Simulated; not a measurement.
# Er4B7Rh, PBE: a self-consistent calculation at fixed positions

Program: an electronic-structure code (development build), plane waves with its own PAW datasets. The cell is a crystal's, with a point defect. It was generated, and needn't be a real material.

## Input

Lengths are in Å, energies in eV and positions fractional. Keys for the starting density, mixing and convergence are left out.

```yaml
crystal:
  lattice:
    - [1.626911, 2.784777, -3.789274]
    - [-3.254211, 5.570929, 0.000862]
    - [1.597118, 2.768726, 3.764352]
  atoms:
    - { symbol: Er, position: [0.985192, 0.999157, 0.998946] }
    - { symbol: Er, position: [0.993228, 0.497641, 0.003159] }
    - { symbol: Er, position: [0.503671, 0.998755, 0.497516] }
    - { symbol: Er, position: [0.501163, 0.495747, 0.493341] }
    - { symbol: B, position: [0.420102, 0.164872, 0.918995] }
    - { symbol: B, position: [0.432383, 0.65621, 0.922177] }
    - { symbol: B, position: [0.917161, 0.162612, 0.414773] }
    - { symbol: B, position: [0.919367, 0.661299, 0.419024] }
    - { symbol: B, position: [0.084353, 0.332742, 0.588097] }
    - { symbol: Rh, position: [0.087288, 0.831754, 0.595534] }
    - { symbol: B, position: [0.584861, 0.328383, 0.090926] }
    - { symbol: B, position: [0.584443, 0.838317, 0.076158] }
kpoints:
  mp_grid: { grid: [4, 3, 4], shift: [0.0, 0.5, 0.0] }
magnetization:
  spin_polarized: false
scf:
  occupations: { method: fermi_dirac }
  lower_state_search: "off"
hamiltonian:
  pseudopotentials: { kind: paw }
  xc: pbe
basis:
  ecutwfc: 420
```

## Result

- Free energy: -55840.5855 eV per cell, -4653.3821 eV per atom (its zero depends on the PAW datasets)
- Energy extrapolated to zero smearing: -55839.6826 eV per cell
- Valence electrons: 126
- k-points at the start of the run: 26
- Spin: not polarised

Electrons near each atom are the smooth valence density's integral over a sphere (radii in Å: Er 1.40, B 1.15, Rh 1.40). The spheres may overlap, only waves up to 11 Å⁻¹ are summed, and the values aren't ionic charges.

| Atom | Electrons |
|---|---|
| Er 1 | 20.46 |
| Er 2 | 20.40 |
| Er 3 | 20.45 |
| Er 4 | 20.38 |
| B 5 | 3.07 |
| B 6 | 3.36 |
| B 7 | 3.40 |
| B 8 | 3.30 |
| B 9 | 3.03 |
| Rh 10 | 17.52 |
| B 11 | 3.10 |
| B 12 | 3.05 |

Long-wave Fourier components of the smooth valence density, as its integral over the cell times exp(-iG·r), in electrons:

| h k l | d, Å | Re | Im |
|---|---|---|---|
| 0 1 0 | 5.611 | 6.03 | 9.97 |
| 1 0 0 | 4.510 | 9.59 | -2.83 |
| 1 1 0 | 4.488 | 9.87 | 7.01 |
| 0 0 1 | 4.471 | -9.26 | 5.31 |
| 0 1 1 | 4.470 | -10.4 | -3.92 |
| 1 0 -1 | 3.777 | 40.5 | 0.53 |
| 1 1 1 | 3.211 | -9.70 | 0.90 |
| 1 -1 -1 | 3.140 | -4.99 | 8.94 |
| 1 1 -1 | 3.126 | -4.43 | -8.34 |
| 1 -1 0 | 2.986 | -0.33 | -8.43 |
| 0 1 -1 | 2.968 | 1.07 | -9.80 |
| 0 2 1 | 2.967 | -0.57 | -10.6 |
| 1 2 0 | 2.966 | 0.02 | 11.2 |
| 0 2 0 | 2.806 | 46.1 | 8.90 |

This state isn't known to be the ground state.
